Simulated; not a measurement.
# Cs2Pd2Zn2Te6, PBE: a self-consistent calculation at fixed positions

Program: an electronic-structure code (development build), plane waves with its own PAW datasets. The cell is a known structure type with other elements put in, then strained and with its atoms displaced. It was generated, and needn't be a real material.

## Input

Lengths are in Å, energies in eV and positions fractional. Keys for the starting density, mixing and convergence are left out.

```yaml
crystal:
  lattice:
    - [4.269466, -0.051667, -0.028612]
    - [2.23104, -8.151862, 0.041278]
    - [0.075946, 0.079153, -11.746125]
  atoms:
    - { symbol: Cs, position: [0.726012, 0.517241, 0.743921] }
    - { symbol: Cs, position: [0.240865, 0.485252, 0.253098] }
    - { symbol: Pd, position: [0.988084, 0.008125, 0.999697] }
    - { symbol: Pd, position: [0.995099, 0.003812, 0.498845] }
    - { symbol: Zn, position: [0.45879, 0.090905, 0.746978] }
    - { symbol: Zn, position: [0.532048, 0.918267, 0.251844] }
    - { symbol: Te, position: [0.35364, 0.25004, 0.936622] }
    - { symbol: Te, position: [0.625579, 0.750571, 0.442548] }
    - { symbol: Te, position: [0.620272, 0.737412, 0.061018] }
    - { symbol: Te, position: [0.363469, 0.256419, 0.564388] }
    - { symbol: Te, position: [0.064362, 0.880466, 0.755402] }
    - { symbol: Te, position: [0.928202, 0.129843, 0.258755] }
kpoints:
  mp_grid: { grid: [5, 3, 2], shift: [0.0, 0.5, 0.0] }
magnetization:
  spin_polarized: false
scf:
  occupations: { method: fermi_dirac }
  lower_state_search: "off"
hamiltonian:
  pseudopotentials: { kind: paw }
  xc: pbe
basis:
  ecutwfc: 420
```

## Result

- Free energy: -73808.9406 eV per cell, -6150.7450 eV per atom (its zero depends on the PAW datasets)
- Energy extrapolated to zero smearing: -73808.7757 eV per cell
- Valence electrons: 174
- k-points at the start of the run: 16
- Spin: not polarised

Electrons near each atom are the smooth valence density's integral over a sphere (radii in Å: Cs 1.40, Pd 1.40, Zn 1.40, Te 1.40). The spheres may overlap, only waves up to 11 Å⁻¹ are summed, and the values aren't ionic charges.

| Atom | Electrons |
|---|---|
| Cs 1 | 6.70 |
| Cs 2 | 6.70 |
| Pd 3 | 16.89 |
| Pd 4 | 16.91 |
| Zn 5 | 11.30 |
| Zn 6 | 11.18 |
| Te 7 | 14.05 |
| Te 8 | 14.03 |
| Te 9 | 14.02 |
| Te 10 | 14.06 |
| Te 11 | 14.06 |
| Te 12 | 14.07 |

Long-wave Fourier components of the smooth valence density, as its integral over the cell times exp(-iG·r), in electrons:

| h k l | d, Å | Re | Im |
|---|---|---|---|
| 0 0 1 | 11.745 | -1.23 | 0.74 |
| 0 1 0 | 8.124 | 57.2 | -2.40 |
| 0 1 -1 | 6.725 | -12.0 | -0.13 |
| 0 1 1 | 6.638 | 10.7 | 0.74 |
| 0 0 2 | 5.872 | 9.41 | 1.73 |
| 0 1 -2 | 4.791 | 4.15 | -2.19 |
| 0 1 2 | 4.728 | 4.97 | 3.88 |
| 1 1 0 | 4.153 | -2.45 | -2.08 |
| 1 0 0 | 4.104 | -1.47 | -0.45 |
| 0 2 0 | 4.062 | -0.33 | -3.59 |
| 1 1 1 | 3.927 | -16.4 | -1.29 |
| 0 0 3 | 3.915 | 1.90 | 0.53 |
| 1 1 -1 | 3.904 | 17.0 | -0.51 |
| 1 0 1 | 3.894 | 17.9 | -0.97 |

This state isn't known to be the ground state.
